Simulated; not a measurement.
# Li4O8W2, r2SCAN: a self-consistent calculation at fixed positions

Program: an electronic-structure code (development build), plane waves with its own PAW datasets. The cell matches entry 1527546 of the Crystallography Open Database, at 1.015 times its volume per atom.

## Input

Lengths are in Å, energies in eV and positions fractional. Keys for the starting density, mixing and convergence are left out.

```yaml
crystal:
  lattice:
    - [4.901044, 2.991984, 0.0]
    - [4.901044, -2.991984, 0.0]
    - [0.050804, 0.0, -5.018875]
  atoms:
    - { symbol: Li, position: [0.652, 0.946, 0.754] }
    - { symbol: Li, position: [0.054, 0.348, 0.746] }
    - { symbol: Li, position: [0.348, 0.054, 0.246] }
    - { symbol: Li, position: [0.946, 0.652, 0.254] }
    - { symbol: O, position: [0.2683, 0.9843, 0.8779] }
    - { symbol: O, position: [0.0157, 0.7317, 0.6221] }
    - { symbol: O, position: [0.7317, 0.0157, 0.1221] }
    - { symbol: O, position: [0.9843, 0.2683, 0.3779] }
    - { symbol: W, position: [0.32837, 0.67163, 0.75] }
    - { symbol: W, position: [0.67163, 0.32837, 0.25] }
    - { symbol: O, position: [0.4929, 0.2925, 0.5585] }
    - { symbol: O, position: [0.7075, 0.5071, 0.9415] }
    - { symbol: O, position: [0.5071, 0.7075, 0.4415] }
    - { symbol: O, position: [0.2925, 0.4929, 0.0585] }
kpoints:
  mp_grid: { grid: [4, 4, 4], shift: [0.0, 0.0, 0.0] }
magnetization:
  spin_polarized: false
scf:
  occupations: { method: fermi_dirac, width: 0.0271 }
  lower_state_search: "off"
hamiltonian:
  pseudopotentials: { kind: paw }
  xc: r2scan
basis:
  ecutwfc: 500
```

## Result

- Free energy: -26176.7711 eV per cell, -1869.7694 eV per atom (its zero depends on the PAW datasets)
- Energy extrapolated to zero smearing: -26176.7711 eV per cell
- Valence electrons: 88
- k-points at the start of the run: 24
- Spin: not polarised

Electrons near each atom are the smooth valence density's integral over a sphere (radii in Å: Li 1.40, O 0.95, W 1.40). The spheres may overlap, only waves up to 11 Å⁻¹ are summed, and the values aren't ionic charges.

| Atom | Electrons |
|---|---|
| Li 1 | 3.25 |
| Li 2 | 3.25 |
| Li 3 | 3.25 |
| Li 4 | 3.25 |
| O 5 | 5.81 |
| O 6 | 5.81 |
| O 7 | 5.81 |
| O 8 | 5.81 |
| W 9 | 13.59 |
| W 10 | 13.59 |
| O 11 | 5.80 |
| O 12 | 5.80 |
| O 13 | 5.80 |
| O 14 | 5.80 |

Long-wave Fourier components of the smooth valence density, as the integral over the cell of the density times exp(-iG·r), in electrons:

| h k l | d, Å | Re | Im |
|---|---|---|---|
| 0 1 0 | 5.107 | -12.5 | 0.00 |
| 1 0 0 | 5.107 | -12.5 | 0.00 |
| 1 1 0 | 4.901 | 17.6 | 0.00 |
| 0 1 1 | 3.589 | -15.8 | 0.00 |
| 1 0 1 | 3.589 | 15.8 | 0.00 |
| 0 1 -1 | 3.570 | 18.3 | 0.00 |
| 1 0 -1 | 3.570 | -18.3 | 0.00 |
| 1 -1 0 | 2.992 | -8.26 | 0.00 |
| 1 2 0 | 2.868 | -11.6 | 0.00 |
| 2 1 0 | 2.868 | -11.6 | 0.00 |
| 1 -1 1 | 2.570 | 0.04 | 0.00 |
| 1 -1 -1 | 2.570 | -0.04 | 0.00 |
| 0 2 0 | 2.554 | -3.84 | 0.00 |
| 2 0 0 | 2.554 | -3.84 | 0.00 |

This state isn't known to be the ground state.
